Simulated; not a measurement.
# YO, r2SCANh: a self-consistent calculation at fixed positions

Program: an electronic-structure code (development build), plane waves with its own PAW datasets. The cell is a known structure type with other elements put in, at an estimated volume. It was generated, and needn't be a real material.

## Input

Lengths are in Å, energies in eV and positions fractional. Keys for the starting density, mixing and convergence are left out.

```yaml
crystal:
  lattice:
    - [0.0, 2.469242, 2.469242]
    - [2.469242, 0.0, 2.469242]
    - [2.469242, 2.469242, 0.0]
  atoms:
    - { symbol: "Y", position: [0.5, 0.5, 0.5] }
    - { symbol: O, position: [0.0, 0.0, 0.0] }
kpoints:
  mp_grid: { grid: [4, 4, 4], shift: [0, 0, 0] }
magnetization:
  spin_polarized: false
scf:
  occupations: { method: fermi_dirac }
hamiltonian:
  pseudopotentials: { kind: paw }
  xc: r2scanh
basis:
  ecutwfc: 500
```

## Result

The hybrid ran on the mesh above. Its free energy and density were then corrected to a 6×6×6 mesh, by adding the change that an r2SCAN run showed between the two meshes.

- Free energy: -4431.2469 eV per cell, -2215.6235 eV per atom (its zero depends on the PAW datasets)
- Valence electrons: 17
- k-points at the start of the run: 8
- Spin: not polarised

Electrons near each atom are the smooth valence density's integral over a sphere (radii in Å: Y 1.40, O 0.95). The spheres may overlap, only waves up to 11 Å⁻¹ are summed, and the values aren't ionic charges.

| Atom | Electrons |
|---|---|
| Y 1 | 8.98 |
| O 2 | 5.68 |

Long-wave Fourier components of the smooth valence density, as the integral over the cell of the density times exp(-iG·r), in electrons:

| h k l | d, Å | Re | Im |
|---|---|---|---|
| 0 0 1 | 2.851 | -0.60 | 0.00 |
| 0 1 0 | 2.851 | -0.60 | 0.00 |
| 1 0 0 | 2.851 | -0.60 | 0.00 |
| 1 1 1 | 2.851 | -0.60 | 0.00 |
| 0 1 1 | 2.469 | 7.98 | 0.00 |
| 1 0 1 | 2.469 | 7.98 | 0.00 |
| 1 1 0 | 2.469 | 7.98 | 0.00 |
| 1 2 1 | 1.746 | 4.45 | 0.00 |
| 2 1 1 | 1.746 | 4.45 | 0.00 |
| 0 1 -1 | 1.746 | 4.45 | 0.00 |
| 1 0 -1 | 1.746 | 4.45 | 0.00 |
| 1 1 2 | 1.746 | 4.45 | 0.00 |
| 1 -1 0 | 1.746 | 4.45 | 0.00 |
| 0 1 2 | 1.489 | 0.52 | 0.00 |

This state isn't known to be the ground state.
